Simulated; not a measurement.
# Re4Ag4K8, PBE: a self-consistent calculation at fixed positions

Program: an electronic-structure code (development build), plane waves with its own PAW datasets. The cell is a known structure type with other elements put in, at an estimated volume. It was generated, and needn't be a real material.

## Input

Lengths are in Å, energies in eV and positions fractional. Keys for the starting density, mixing and convergence are left out.

```yaml
crystal:
  lattice:
    - [10.16952538, 8.07013454, 0.0]
    - [5.08476269, -4.03506727, 0.0]
    - [0.0, 0.0, -6.09593672]
  atoms:
    - { symbol: Re, position: [0.1151, 0.7698, 0.75], spin: 2.0 }
    - { symbol: Re, position: [0.6151, 0.7698, 0.75], spin: -2.0 }
    - { symbol: Re, position: [0.3849, 0.2302, 0.25], spin: 2.0 }
    - { symbol: Re, position: [0.8849, 0.2302, 0.25], spin: -2.0 }
    - { symbol: Ag, position: [0.248, 0.496, 0.0], spin: 0.0 }
    - { symbol: Ag, position: [0.748, 0.496, 0.0], spin: 0.0 }
    - { symbol: Ag, position: [0.252, 0.504, 0.5], spin: 0.0 }
    - { symbol: Ag, position: [0.752, 0.504, 0.5], spin: 0.0 }
    - { symbol: K, position: [0.339, 0.976, 0.737], spin: 0.0 }
    - { symbol: K, position: [0.839, 0.976, 0.737], spin: 0.0 }
    - { symbol: K, position: [0.161, 0.024, 0.237], spin: 0.0 }
    - { symbol: K, position: [0.661, 0.024, 0.237], spin: 0.0 }
    - { symbol: K, position: [0.488, 0.678, 0.263], spin: 0.0 }
    - { symbol: K, position: [0.988, 0.678, 0.263], spin: 0.0 }
    - { symbol: K, position: [0.012, 0.322, 0.763], spin: 0.0 }
    - { symbol: K, position: [0.512, 0.322, 0.763], spin: 0.0 }
kpoints:
  mp_grid: { grid: [2, 3, 3], shift: [0.0, 0.0, 0.5] }
magnetization:
  spin_polarized: true
scf:
  occupations: { method: fermi_dirac, width: 0.0647 }
hamiltonian:
  pseudopotentials: { kind: paw }
  xc: pbe
basis:
  ecutwfc: 420
```

## Result

- Free energy: -86115.7080 eV per cell, -5382.2317 eV per atom (its zero depends on the PAW datasets)
- Energy extrapolated to zero smearing: -86115.5953 eV per cell
- Valence electrons: 208
- k-points at the start of the run: 8
- Spin: collinear

Electrons near each atom are the smooth valence density's integral over a sphere (radii in Å: Re 1.40, Ag 1.40, K 1.40). The spheres may overlap, only waves up to 11 Å⁻¹ are summed, and the values aren't ionic charges. The spin moments are the program's own, from other spheres that don't overlap.

| Atom | Electrons | Spin moment, μB |
|---|---|---|
| Re 1 | 13.27 | 2.36 |
| Re 2 | 13.27 | -2.36 |
| Re 3 | 13.27 | 2.36 |
| Re 4 | 13.27 | -2.36 |
| Ag 5 | 18.09 | 0.12 |
| Ag 6 | 18.09 | -0.12 |
| Ag 7 | 18.09 | 0.12 |
| Ag 8 | 18.09 | -0.12 |
| K 9 | 7.86 | -0.01 |
| K 10 | 7.86 | 0.01 |
| K 11 | 7.86 | -0.01 |
| K 12 | 7.86 | 0.01 |
| K 13 | 7.86 | 0.01 |
| K 14 | 7.86 | -0.01 |
| K 15 | 7.86 | 0.01 |
| K 16 | 7.86 | -0.01 |

Long-wave Fourier components of the smooth valence density, as its integral over the cell times exp(-iG·r), in electrons:

| h k l | d, Å | Re | Im |
|---|---|---|---|
| 0 1 0 | 6.322 | -45.7 | 0.00 |
| 2 0 0 | 6.322 | -45.7 | 0.00 |
| 2 1 0 | 5.085 | 81.7 | 0.00 |
| 0 1 1 | 4.388 | -24.6 | -3.81 |
| 0 1 -1 | 4.388 | 24.6 | -3.81 |
| 2 0 1 | 4.388 | 24.6 | -3.81 |
| 2 0 -1 | 4.388 | -24.6 | -3.81 |
| 2 -1 0 | 4.035 | 4.30 | 0.00 |
| 2 1 1 | 3.905 | -0.01 | -0.32 |
| 2 1 -1 | 3.905 | 0.01 | -0.32 |
| 2 -1 1 | 3.365 | -33.1 | 0.00 |
| 2 -1 -1 | 3.365 | 33.1 | 0.00 |
| 0 2 0 | 3.161 | 25.9 | 0.00 |
| 4 0 0 | 3.161 | 25.9 | 0.00 |

This state isn't known to be the ground state.
